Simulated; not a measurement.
# Ag2Ge2CaLi2Be2B2O6, PBE: a self-consistent calculation at fixed positions

Program: an electronic-structure code (development build), plane waves with its own PAW datasets. The cell is a stack of two films. It was generated, and needn't be a real material.

## Input

Lengths are in Å, energies in eV and positions fractional. Keys for the starting density, mixing and convergence are left out.

```yaml
crystal:
  lattice:
    - [5.638176, -0.079416, -0.084373]
    - [1.983387, -4.132112, 0.021599]
    - [-0.149165, -0.120308, 9.919397]
  atoms:
    - { symbol: Ag, position: [0.523965, 0.322137, 0.208227] }
    - { symbol: Ag, position: [0.634228, 0.751274, 0.459453] }
    - { symbol: Ge, position: [0.1268, 0.523599, 0.04321] }
    - { symbol: Ge, position: [0.69894, 0.731428, 0.135009] }
    - { symbol: Ca, position: [0.017612, 0.124998, 0.324829] }
    - { symbol: Li, position: [0.062285, 0.464602, 0.808521] }
    - { symbol: Li, position: [0.755206, 0.874689, 0.674669] }
    - { symbol: Be, position: [0.790482, 0.10564, 0.89616] }
    - { symbol: Be, position: [0.054307, 0.223483, 0.562] }
    - { symbol: B, position: [0.355342, 0.841775, 0.877737] }
    - { symbol: B, position: [0.389655, 0.538579, 0.584764] }
    - { symbol: O, position: [0.63536, 0.871861, 0.819615] }
    - { symbol: O, position: [0.093106, 0.521766, 0.643666] }
    - { symbol: O, position: [0.028237, 0.089259, 0.867649] }
    - { symbol: O, position: [0.640473, 0.331468, 0.603891] }
    - { symbol: O, position: [0.324938, 0.869914, 0.573752] }
    - { symbol: O, position: [0.40306, 0.516584, 0.904687] }
kpoints:
  mp_grid: { grid: [4, 5, 2], shift: [0.0, 0.5, 0.0] }
magnetization:
  spin_polarized: false
scf:
  occupations: { method: fermi_dirac }
  lower_state_search: "off"
hamiltonian:
  pseudopotentials: { kind: paw }
  xc: pbe
basis:
  ecutwfc: 420
```

## Result

- Free energy: -29899.4446 eV per cell, -1758.7909 eV per atom (its zero depends on the PAW datasets)
- Energy extrapolated to zero smearing: -29899.3679 eV per cell
- Valence electrons: 128
- k-points at the start of the run: 22
- Spin: not polarised

Electrons near each atom are the smooth valence density's integral over a sphere (radii in Å: Ag 1.40, Ge 1.40, Ca 1.40, Li 1.40, Be 1.31, B 1.15, O 0.95). The spheres may overlap, only waves up to 11 Å⁻¹ are summed, and the values aren't ionic charges.

| Atom | Electrons |
|---|---|
| Ag 1 | 18.21 |
| Ag 2 | 18.27 |
| Ge 3 | 12.93 |
| Ge 4 | 12.90 |
| Ca 5 | 8.49 |
| Li 6 | 4.19 |
| Li 7 | 4.61 |
| Be 8 | 3.73 |
| Be 9 | 2.72 |
| B 10 | 3.33 |
| B 11 | 4.54 |
| O 12 | 5.67 |
| O 13 | 5.71 |
| O 14 | 5.84 |
| O 15 | 5.87 |
| O 16 | 5.92 |
| O 17 | 5.79 |

Long-wave Fourier components of the smooth valence density, as its integral over the cell times exp(-iG·r), in electrons:

| h k l | d, Å | Re | Im |
|---|---|---|---|
| 0 0 1 | 9.914 | 1.56 | -10.3 |
| 1 0 0 | 5.046 | -17.8 | 12.4 |
| 0 0 2 | 4.957 | 4.58 | -12.1 |
| 1 0 -1 | 4.567 | -2.13 | -21.3 |
| 1 0 1 | 4.430 | 20.2 | 1.28 |
| 1 1 0 | 4.240 | -10.4 | 0.88 |
| 0 1 0 | 4.103 | -15.9 | 12.3 |
| 1 1 -1 | 3.907 | -3.41 | 20.8 |
| 1 1 1 | 3.890 | 1.11 | 20.2 |
| 0 1 1 | 3.825 | -19.0 | -1.51 |
| 0 1 -1 | 3.758 | -4.62 | -11.5 |
| 1 0 -2 | 3.605 | 0.37 | -12.8 |
| 1 0 2 | 3.471 | 4.76 | 2.08 |
| 0 0 3 | 3.305 | -20.1 | 7.40 |

This state isn't known to be the ground state.
